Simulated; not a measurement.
# Cr4, a composed functional: a self-consistent calculation at fixed positions

Program: an electronic-structure code (development build), plane waves with its own PAW datasets. The cell is strained, with displaced atoms. It was generated, and needn't be a real material.

## Input

Lengths are in Å, energies in eV and positions fractional. Keys for the starting density, mixing and convergence are left out.

```yaml
crystal:
  lattice:
    - [-1.830937, 1.83804, 3.657628]
    - [1.848162, -1.82645, 3.660446]
    - [1.832832, 1.825528, 0.007203]
  atoms:
    - { symbol: Cr, position: [0.952466, 0.983269, 0.087528] }
    - { symbol: Cr, position: [0.939085, 0.468042, 0.593423] }
    - { symbol: Cr, position: [0.466647, 0.040813, 0.408711] }
    - { symbol: Cr, position: [0.43659, 0.524131, 0.975742] }
kpoints:
  mp_grid: { grid: [4, 4, 7], shift: [0.0, 0.5, 0.0] }
magnetization:
  spin_polarized: false
scf:
  occupations: { method: methfessel_paxton, width: 0.0576 }
  lower_state_search: "off"
hamiltonian:
  pseudopotentials: { kind: paw }
  xc:
    exchange: { pbe: { weight: 1.0, kappa: 0.624, mu: 0.1466 } }
    correlation: pbe
basis:
  ecutwfc: 420
```

## Result

- Free energy: -13406.5411 eV per cell, -3351.6353 eV per atom (its zero depends on the PAW datasets)
- Energy extrapolated to zero smearing: -13406.5413 eV per cell
- Valence electrons: 56
- k-points at the start of the run: 56
- Spin: not polarised

Electrons near each atom are the smooth valence density's integral over a sphere (radii in Å: Cr 1.40). The spheres may overlap, only waves up to 11 Å⁻¹ are summed, and the values aren't ionic charges.

| Atom | Electrons |
|---|---|
| Cr 1 | 13.89 |
| Cr 2 | 13.80 |
| Cr 3 | 13.87 |
| Cr 4 | 13.85 |

Long-wave Fourier components of the smooth valence density, as its integral over the cell times exp(-iG·r), in electrons:

| h k l | d, Å | Re | Im |
|---|---|---|---|
| 0 1 0 | 4.237 | -0.08 | -2.24 |
| 1 0 0 | 4.233 | -0.19 | 0.83 |
| 1 1 0 | 3.659 | 0.60 | 1.42 |
| 1 -1 0 | 2.596 | -0.37 | 0.72 |
| 0 0 1 | 2.587 | 1.43 | -3.06 |
| 0 1 1 | 2.214 | -0.90 | -8.16 |
| 1 2 0 | 2.209 | -2.68 | 10.2 |
| 1 0 -1 | 2.207 | 0.44 | -4.88 |
| 1 0 1 | 2.207 | -1.10 | 1.01 |
| 2 1 0 | 2.207 | 2.78 | -4.49 |
| 0 1 -1 | 2.201 | -0.94 | 17.1 |
| 0 2 0 | 2.119 | 25.9 | -1.32 |
| 1 1 1 | 2.118 | 26.2 | 5.16 |
| 2 0 0 | 2.116 | 21.9 | 16.5 |

This state isn't known to be the ground state.
